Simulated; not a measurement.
# I6Cs2Te, r2SCAN: a self-consistent calculation at fixed positions

Program: an electronic-structure code (development build), plane waves with its own PAW datasets. The cell is a known structure type with other elements put in, at an estimated volume, with no exact symmetry. It was generated, and needn't be a real material.

## Input

Lengths are in Å, energies in eV and positions fractional. Keys for the starting density, mixing and convergence are left out.

```yaml
crystal:
  lattice:
    - [-0.0352118, 5.79092949, 6.00222352]
    - [5.52811475, 0.18839011, 5.77862161]
    - [5.76100057, 5.80021339, -0.0444957]
  atoms:
    - { symbol: I, position: [0.76475, 0.211542, 0.275796] }
    - { symbol: I, position: [0.242226, 0.731292, 0.263689] }
    - { symbol: I, position: [0.261153, 0.751823, 0.709598] }
    - { symbol: I, position: [0.761253, 0.244884, 0.723862] }
    - { symbol: I, position: [0.233811, 0.249672, 0.744229] }
    - { symbol: I, position: [0.726632, 0.758578, 0.267157] }
    - { symbol: Cs, position: [0.216898, 0.24342, 0.253334] }
    - { symbol: Cs, position: [0.723852, 0.779455, 0.752285] }
    - { symbol: Te, position: [0.99031, 0.009421, 0.005838] }
kpoints:
  mp_grid: { grid: [3, 3, 3], shift: [0.5, 0.5, 0.5] }
magnetization:
  spin_polarized: false
scf:
  occupations: { method: gaussian, width: 0.0103 }
  lower_state_search: "off"
hamiltonian:
  pseudopotentials: { kind: paw }
  xc: r2scan
basis:
  ecutwfc: 500
```

## Result

- Free energy: -63542.6101 eV per cell, -7060.2900 eV per atom (its zero depends on the PAW datasets)
- Energy extrapolated to zero smearing: -63542.6101 eV per cell
- Valence electrons: 136
- k-points at the start of the run: 14
- Spin: not polarised

Electrons near each atom are the smooth valence density's integral over a sphere (radii in Å: I 1.40, Cs 1.40, Te 1.40). The spheres may overlap, only waves up to 11 Å⁻¹ are summed, and the values aren't ionic charges.

| Atom | Electrons |
|---|---|
| I 1 | 15.13 |
| I 2 | 15.09 |
| I 3 | 15.09 |
| I 4 | 15.10 |
| I 5 | 15.09 |
| I 6 | 15.08 |
| Cs 7 | 6.68 |
| Cs 8 | 6.67 |
| Te 9 | 13.88 |

Long-wave Fourier components of the smooth valence density, as the integral over the cell of the density times exp(-iG·r), in electrons:

| h k l | d, Å | Re | Im |
|---|---|---|---|
| 0 0 1 | 6.757 | 1.69 | -0.79 |
| 1 0 0 | 6.732 | 15.7 | 0.70 |
| 1 1 1 | 6.687 | 10.9 | -0.61 |
| 0 1 0 | 6.398 | 18.6 | -0.43 |
| 1 1 0 | 5.906 | 29.6 | -1.49 |
| 1 0 1 | 5.697 | 28.8 | -1.06 |
| 0 1 1 | 5.655 | 29.5 | -3.27 |
| 1 0 -1 | 4.184 | -3.94 | 0.99 |
| 2 1 1 | 4.167 | -4.32 | -4.11 |
| 1 1 2 | 4.087 | -3.02 | -5.99 |
| 0 1 -1 | 4.036 | -5.54 | -0.28 |
| 1 2 1 | 3.991 | -4.47 | -2.15 |
| 1 -1 0 | 3.943 | -4.33 | 14.2 |
| 2 1 0 | 3.603 | 11.1 | 0.63 |

This state isn't known to be the ground state.
